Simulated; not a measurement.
# Cu2As4Ho2, PBE: a self-consistent calculation at fixed positions

Program: an electronic-structure code (development build), plane waves with its own PAW datasets. The cell is a known structure type with other elements put in, then strained and with its atoms displaced. It was generated, and needn't be a real material.

## Input

Lengths are in Å, energies in eV and positions fractional. Keys for the starting density, mixing and convergence are left out.

```yaml
crystal:
  lattice:
    - [2.737691, 2.853715, -0.045577]
    - [2.543423, -2.660618, -0.02149]
    - [0.122674, 0.043792, -10.01953]
  atoms:
    - { symbol: Cu, position: [0.240718, 0.21266, 0.489609] }
    - { symbol: Cu, position: [0.717423, 0.758481, 0.504516] }
    - { symbol: As, position: [0.226637, 0.250098, 0.985523] }
    - { symbol: As, position: [0.732143, 0.765256, 0.001478] }
    - { symbol: Ho, position: [0.255468, 0.755283, 0.760132] }
    - { symbol: Ho, position: [0.712994, 0.188979, 0.228575] }
    - { symbol: As, position: [0.30257, 0.80031, 0.352664] }
    - { symbol: As, position: [0.77909, 0.243171, 0.67187] }
kpoints:
  mp_grid: { grid: [5, 5, 2], shift: [0.0, 0.5, 0.0] }
magnetization:
  spin_polarized: false
scf:
  occupations: { method: fermi_dirac }
  lower_state_search: "off"
hamiltonian:
  pseudopotentials: { kind: paw }
  xc: pbe
basis:
  ecutwfc: 420
```

## Result

- Free energy: -55312.9754 eV per cell, -6914.1219 eV per atom (its zero depends on the PAW datasets)
- Energy extrapolated to zero smearing: -55312.3362 eV per cell
- Valence electrons: 140
- k-points at the start of the run: 26
- Spin: not polarised

Electrons near each atom are the smooth valence density's integral over a sphere (radii in Å: Cu 1.40, As 1.40, Ho 1.40). The spheres may overlap, only waves up to 11 Å⁻¹ are summed, and the values aren't ionic charges.

| Atom | Electrons |
|---|---|
| Cu 1 | 18.98 |
| Cu 2 | 18.81 |
| As 3 | 14.10 |
| As 4 | 14.11 |
| Ho 5 | 19.09 |
| Ho 6 | 19.15 |
| As 7 | 14.72 |
| As 8 | 14.30 |

Long-wave Fourier components of the smooth valence density, as its integral over the cell times exp(-iG·r), in electrons:

| h k l | d, Å | Re | Im |
|---|---|---|---|
| 0 0 1 | 10.017 | -19.7 | 1.84 |
| 0 0 2 | 5.008 | 14.4 | 2.55 |
| 1 0 0 | 3.950 | -7.88 | -0.24 |
| 1 0 1 | 3.705 | 14.8 | 10.4 |
| 0 1 0 | 3.677 | 15.9 | 0.93 |
| 1 0 -1 | 3.645 | -7.86 | -5.21 |
| 0 1 1 | 3.466 | -15.6 | -10.0 |
| 0 1 -1 | 3.438 | 5.76 | 5.15 |
| 0 0 3 | 3.339 | 3.16 | -4.97 |
| 1 0 2 | 3.138 | 29.8 | -5.61 |
| 1 0 -2 | 3.067 | -26.1 | 1.28 |
| 0 1 2 | 2.981 | -19.2 | 3.95 |
| 0 1 -2 | 2.947 | 16.3 | 0.44 |
| 1 -1 0 | 2.752 | 1.79 | 8.68 |

This state isn't known to be the ground state.
